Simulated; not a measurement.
# Cd2Mg2C4O12, PBEsol: a self-consistent calculation at fixed positions

Program: an electronic-structure code (development build), plane waves with its own PAW datasets. The cell is a slab in vacuum. It was generated, and needn't be a real material.

## Input

Lengths are in Å, energies in eV and positions fractional. Keys for the starting density, mixing and convergence are left out.

```yaml
crystal:
  lattice:
    - [4.813636, 0.0, 0.0]
    - [-2.390495, 5.459618, 0.0]
    - [0.0, 0.0, 22.4580828]
  atoms:
    - { symbol: Cd, position: [0.050639, 0.987029, 0.33300394] }
    - { symbol: Cd, position: [0.453301, 0.778477, 0.52775038] }
    - { symbol: Mg, position: [0.763679, 0.40526, 0.43880061] }
    - { symbol: Mg, position: [0.157478, 0.178454, 0.61214923] }
    - { symbol: C, position: [0.423848, 0.646896, 0.38592634] }
    - { symbol: C, position: [0.788795, 0.457477, 0.5693743] }
    - { symbol: C, position: [0.127079, 0.100924, 0.47440392] }
    - { symbol: C, position: [0.496244, 0.902279, 0.65897219] }
    - { symbol: O, position: [0.082567, 0.665156, 0.47747273] }
    - { symbol: O, position: [0.518856, 0.47285, 0.66699607] }
    - { symbol: O, position: [0.924123, 0.759804, 0.39983473] }
    - { symbol: O, position: [0.3389, 0.545688, 0.58168272] }
    - { symbol: O, position: [0.660212, 0.68149, 0.47296578] }
    - { symbol: O, position: [0.09364, 0.474245, 0.66384593] }
    - { symbol: O, position: [0.363373, 0.08064, 0.38697113] }
    - { symbol: O, position: [0.795542, 0.906349, 0.5638375] }
    - { symbol: O, position: [0.588662, 0.009511, 0.46715513] }
    - { symbol: O, position: [0.961429, 0.805826, 0.65082964] }
    - { symbol: O, position: [0.823022, 0.087765, 0.38156877] }
    - { symbol: O, position: [0.221976, 0.922551, 0.56686731] }
kpoints:
  mp_grid: { grid: [4, 4, 1], shift: [0.5, 0.5, 0.0] }
magnetization:
  spin_polarized: false
scf:
  occupations: { method: fermi_dirac }
hamiltonian:
  pseudopotentials: { kind: paw }
  xc: pbesol
basis:
  ecutwfc: 420
efield:
  axis: 3
  dipole_correction: true
```

## Result

- Free energy: -27839.3833 eV per cell, -1391.9692 eV per atom (its zero depends on the PAW datasets)
- Energy extrapolated to zero smearing: -27839.1272 eV per cell
- Valence electrons: 148
- k-points at the start of the run: 8
- Spin: not polarised

Electrons near each atom are the smooth valence density's integral over a sphere (radii in Å: Cd 1.40, Mg 1.40, C 1.06, O 0.95). The spheres may overlap, only waves up to 11 Å⁻¹ are summed, and the values aren't ionic charges.

| Atom | Electrons |
|---|---|
| Cd 1 | 19.72 |
| Cd 2 | 21.37 |
| Mg 3 | 9.41 |
| Mg 4 | 9.34 |
| C 5 | 2.82 |
| C 6 | 2.77 |
| C 7 | 2.77 |
| C 8 | 2.72 |
| O 9 | 5.50 |
| O 10 | 5.18 |
| O 11 | 5.46 |
| O 12 | 5.60 |
| O 13 | 5.56 |
| O 14 | 5.19 |
| O 15 | 5.48 |
| O 16 | 5.65 |
| O 17 | 5.50 |
| O 18 | 5.20 |
| O 19 | 5.50 |
| O 20 | 5.54 |

Long-wave Fourier components of the smooth valence density, as its integral over the cell times exp(-iG·r), in electrons:

| h k l | d, Å | Re | Im |
|---|---|---|---|
| 0 0 1 | 22.458 | -116 | -0.92 |
| 0 0 2 | 11.229 | 45.1 | -0.17 |
| 0 0 3 | 7.486 | 11.3 | 3.00 |
| 0 0 4 | 5.614 | -22.5 | -5.46 |
| 0 1 0 | 5.460 | 22.5 | 27.2 |
| 0 1 1 | 5.305 | -17.9 | -46.2 |
| 0 1 -1 | 5.305 | -11.9 | -4.34 |
| 0 1 2 | 4.910 | 4.16 | 40.4 |
| 0 1 -2 | 4.910 | -6.73 | 1.88 |
| 0 0 5 | 4.492 | 1.78 | 5.81 |
| 0 1 3 | 4.411 | 4.86 | -14.1 |
| 0 1 -3 | 4.411 | 19.7 | -22.1 |
| 1 0 0 | 4.410 | 7.12 | -6.92 |
| 1 -1 0 | 4.400 | 15.1 | 1.59 |

This state isn't known to be the ground state.
